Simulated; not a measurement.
# Se4Sn4Br4, a composed functional: a self-consistent calculation at fixed positions

Program: an electronic-structure code (development build), plane waves with its own PAW datasets. The cell is a known structure type with other elements put in, then strained and with its atoms displaced. It was generated, and needn't be a real material.

## Input

Lengths are in Å, energies in eV and positions fractional. Keys for the starting density, mixing and convergence are left out.

```yaml
crystal:
  lattice:
    - [7.17884, -0.028195, -0.072932]
    - [-0.029066, 7.262283, -0.149805]
    - [3.328953, -0.159528, 7.322004]
  atoms:
    - { symbol: Se, position: [0.746066, 0.153396, 0.432861] }
    - { symbol: Se, position: [0.680665, 0.57987, 0.062099] }
    - { symbol: Se, position: [0.215366, 0.857217, 0.586238] }
    - { symbol: Se, position: [0.323241, 0.39764, 0.944677] }
    - { symbol: Sn, position: [0.859474, 0.322419, 0.116063] }
    - { symbol: Sn, position: [0.631249, 0.773739, 0.350764] }
    - { symbol: Sn, position: [0.121429, 0.663964, 0.929999] }
    - { symbol: Sn, position: [0.322873, 0.207002, 0.633827] }
    - { symbol: Br, position: [0.793074, 0.091623, 0.897743] }
    - { symbol: Br, position: [0.73066, 0.577191, 0.593546] }
    - { symbol: Br, position: [0.233385, 0.92311, 0.071763] }
    - { symbol: Br, position: [0.269978, 0.395479, 0.449825] }
kpoints:
  mp_grid: { grid: [3, 3, 3], shift: [0.0, 0.0, 0.0] }
magnetization:
  spin_polarized: false
scf:
  occupations: { method: fermi_dirac }
  lower_state_search: "off"
hamiltonian:
  pseudopotentials: { kind: paw }
  xc: { exchange: pbe, correlation: lda }
basis:
  ecutwfc: 420
```

## Result

- Free energy: -57647.9327 eV per cell, -4803.9944 eV per atom (its zero depends on the PAW datasets)
- Energy extrapolated to zero smearing: -57647.7948 eV per cell
- Valence electrons: 148
- k-points at the start of the run: 14
- Spin: not polarised

Electrons near each atom are the smooth valence density's integral over a sphere (radii in Å: Se 1.40, Sn 1.40, Br 1.40). The spheres may overlap, only waves up to 11 Å⁻¹ are summed, and the values aren't ionic charges.

| Atom | Electrons |
|---|---|
| Se 1 | 14.89 |
| Se 2 | 15.10 |
| Se 3 | 14.88 |
| Se 4 | 14.97 |
| Sn 5 | 12.29 |
| Sn 6 | 12.12 |
| Sn 7 | 12.31 |
| Sn 8 | 12.37 |
| Br 9 | 6.09 |
| Br 10 | 6.04 |
| Br 11 | 6.13 |
| Br 12 | 6.32 |

Long-wave Fourier components of the smooth valence density, as its integral over the cell times exp(-iG·r), in electrons:

| h k l | d, Å | Re | Im |
|---|---|---|---|
| 0 0 1 | 7.351 | 5.76 | -0.20 |
| 0 1 0 | 7.258 | -13.4 | -3.82 |
| 1 0 0 | 6.565 | -6.19 | -0.56 |
| 1 0 1 | 6.332 | 47.3 | 3.66 |
| 0 1 -1 | 5.273 | -34.4 | -0.90 |
| 0 1 1 | 5.063 | -30.9 | 5.14 |
| 1 1 0 | 4.892 | 9.30 | -2.86 |
| 1 -1 0 | 4.846 | 0.02 | -4.67 |
| 1 -1 1 | 4.834 | 20.8 | 3.14 |
| 1 1 1 | 4.711 | -17.0 | 0.48 |
| 1 0 -1 | 4.135 | -24.4 | -3.05 |
| 1 0 2 | 3.962 | -7.97 | -10.1 |
| 0 0 2 | 3.675 | 43.5 | -5.51 |
| 1 1 -1 | 3.638 | 19.5 | 1.48 |

This state isn't known to be the ground state.
